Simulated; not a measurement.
# B2Tb, r2SCAN: a self-consistent calculation at fixed positions

Program: an electronic-structure code (development build), plane waves with its own PAW datasets. The cell matches entry 1510844 of the Crystallography Open Database, at 1.042 times its volume per atom.

## Input

Lengths are in Å, energies in eV and positions fractional. Keys for the starting density, mixing and convergence are left out.

```yaml
crystal:
  lattice:
    - [3.342117, 0.0, 0.0]
    - [-1.671059, 2.894359, 0.0]
    - [0.0, 0.0, 3.942853]
  atoms:
    - { symbol: B, position: [0.3333, 0.6667, 0.5] }
    - { symbol: B, position: [0.6666, 0.3333, 0.5] }
    - { symbol: Tb, position: [0.0, 0.0, 0.0] }
kpoints:
  mp_grid: { grid: [6, 6, 5], shift: [0.0, 0.0, 0.5] }
magnetization:
  spin_polarized: false
scf:
  occupations: { method: cold, width: 0.0399 }
hamiltonian:
  pseudopotentials: { kind: paw }
  xc: r2scan
basis:
  ecutwfc: 500
```

## Result

- Free energy: -10265.8699 eV per cell, -3421.9566 eV per atom (its zero depends on the PAW datasets)
- Energy extrapolated to zero smearing: -10265.8697 eV per cell
- Valence electrons: 25
- k-points at the start of the run: 92 (the crystal's symmetry wasn't imposed)
- Spin: not polarised

Electrons near each atom are the smooth valence density's integral over a sphere (radii in Å: B 1.15, Tb 1.40). The spheres may overlap, only waves up to 11 Å⁻¹ are summed, and the values aren't ionic charges.

| Atom | Electrons |
|---|---|
| B 1 | 2.88 |
| B 2 | 2.88 |
| Tb 3 | 16.94 |

Long-wave Fourier components of the smooth valence density, as its integral over the cell times exp(-iG·r), in electrons:

| h k l | d, Å | Re | Im |
|---|---|---|---|
| 0 0 1 | 3.943 | 9.93 | 0.00 |
| 0 1 0 | 2.894 | 9.87 | 0.00 |
| 1 -1 0 | 2.894 | 9.87 | 0.00 |
| 1 0 0 | 2.894 | 9.87 | 0.00 |
| 0 1 1 | 2.333 | 10.0 | 0.00 |
| 0 1 -1 | 2.333 | 10.0 | 0.00 |
| 1 -1 1 | 2.333 | 10.0 | 0.00 |
| 1 -1 -1 | 2.333 | 10.0 | 0.00 |
| 1 0 1 | 2.333 | 10.0 | 0.00 |
| 1 0 -1 | 2.333 | 10.0 | 0.00 |
| 0 0 2 | 1.971 | 8.19 | 0.00 |
| 1 -2 0 | 1.671 | 5.94 | 0.00 |
| 1 1 0 | 1.671 | 5.94 | 0.00 |
| 2 -1 0 | 1.671 | 5.94 | 0.00 |

This state isn't known to be the ground state.
